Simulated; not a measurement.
# Sc2Si2O7, a composed functional: a self-consistent calculation at fixed positions

Program: an electronic-structure code (development build), plane waves with its own PAW datasets. The cell is disordered. It was generated, and needn't be a real material.

## Input

Lengths are in Å, energies in eV and positions fractional. Keys for the starting density, mixing and convergence are left out.

```yaml
crystal:
  lattice:
    - [4.044064, -0.776416, 1.050166]
    - [0.105064, 5.28099, 0.52313]
    - [-0.731697, -0.946807, 5.786539]
  atoms:
    - { symbol: Sc, position: [0.721459, 0.387312, 0.828355] }
    - { symbol: Sc, position: [0.124827, 0.42379, 0.27062] }
    - { symbol: Si, position: [0.628298, 0.696581, 0.480812] }
    - { symbol: Si, position: [0.539661, 0.127076, 0.427872] }
    - { symbol: O, position: [0.98092, 0.811959, 0.109191] }
    - { symbol: O, position: [0.556036, 0.753073, 0.090171] }
    - { symbol: O, position: [0.349893, 0.029993, 0.099139] }
    - { symbol: O, position: [0.301225, 0.900535, 0.700572] }
    - { symbol: O, position: [0.24492, 0.643663, 0.896918] }
    - { symbol: O, position: [0.884074, 0.951617, 0.727882] }
    - { symbol: O, position: [0.059019, 0.956059, 0.427972] }
kpoints:
  mp_grid: { grid: [4, 4, 3], shift: [0.0, 0.0, 0.0] }
magnetization:
  spin_polarized: false
scf:
  occupations: { method: gaussian, width: 0.0103 }
  lower_state_search: "off"
hamiltonian:
  pseudopotentials: { kind: paw }
  xc: { exchange: r2scan, correlation: pbe }
basis:
  ecutwfc: 500
```

## Result

- Free energy: -9515.2402 eV per cell, -865.0218 eV per atom (its zero depends on the PAW datasets)
- Energy extrapolated to zero smearing: -9515.2399 eV per cell
- Valence electrons: 72
- k-points at the start of the run: 26
- Spin: not polarised

Electrons near each atom are the smooth valence density's integral over a sphere (radii in Å: Sc 1.40, Si 1.40, O 0.95). The spheres may overlap, only waves up to 11 Å⁻¹ are summed, and the values aren't ionic charges.

| Atom | Electrons |
|---|---|
| Sc 1 | 9.22 |
| Sc 2 | 9.42 |
| Si 3 | 3.35 |
| Si 4 | 3.34 |
| O 5 | 5.40 |
| O 6 | 5.44 |
| O 7 | 5.49 |
| O 8 | 5.47 |
| O 9 | 5.49 |
| O 10 | 5.43 |
| O 11 | 5.51 |

Long-wave Fourier components of the smooth valence density, as its integral over the cell times exp(-iG·r), in electrons:

| h k l | d, Å | Re | Im |
|---|---|---|---|
| 0 0 1 | 5.833 | 8.23 | -0.58 |
| 0 1 0 | 5.251 | 5.39 | 10.8 |
| 1 0 0 | 4.164 | 5.14 | -6.04 |
| 0 1 -1 | 3.993 | -4.77 | 3.80 |
| 0 1 1 | 3.818 | -5.75 | 7.12 |
| 1 0 1 | 3.650 | -13.9 | -4.32 |
| 1 -1 0 | 3.492 | -3.28 | -4.33 |
| 1 -1 1 | 3.220 | 0.70 | -5.89 |
| 1 0 -1 | 3.176 | 2.59 | 3.66 |
| 1 1 0 | 3.073 | 5.55 | -2.93 |
| 0 0 2 | 2.917 | -7.46 | -0.55 |
| 1 1 1 | 2.815 | 1.13 | 13.9 |
| 1 -1 -1 | 2.813 | -10.5 | 3.79 |
| 1 1 -1 | 2.632 | -3.76 | -15.1 |

This state isn't known to be the ground state.
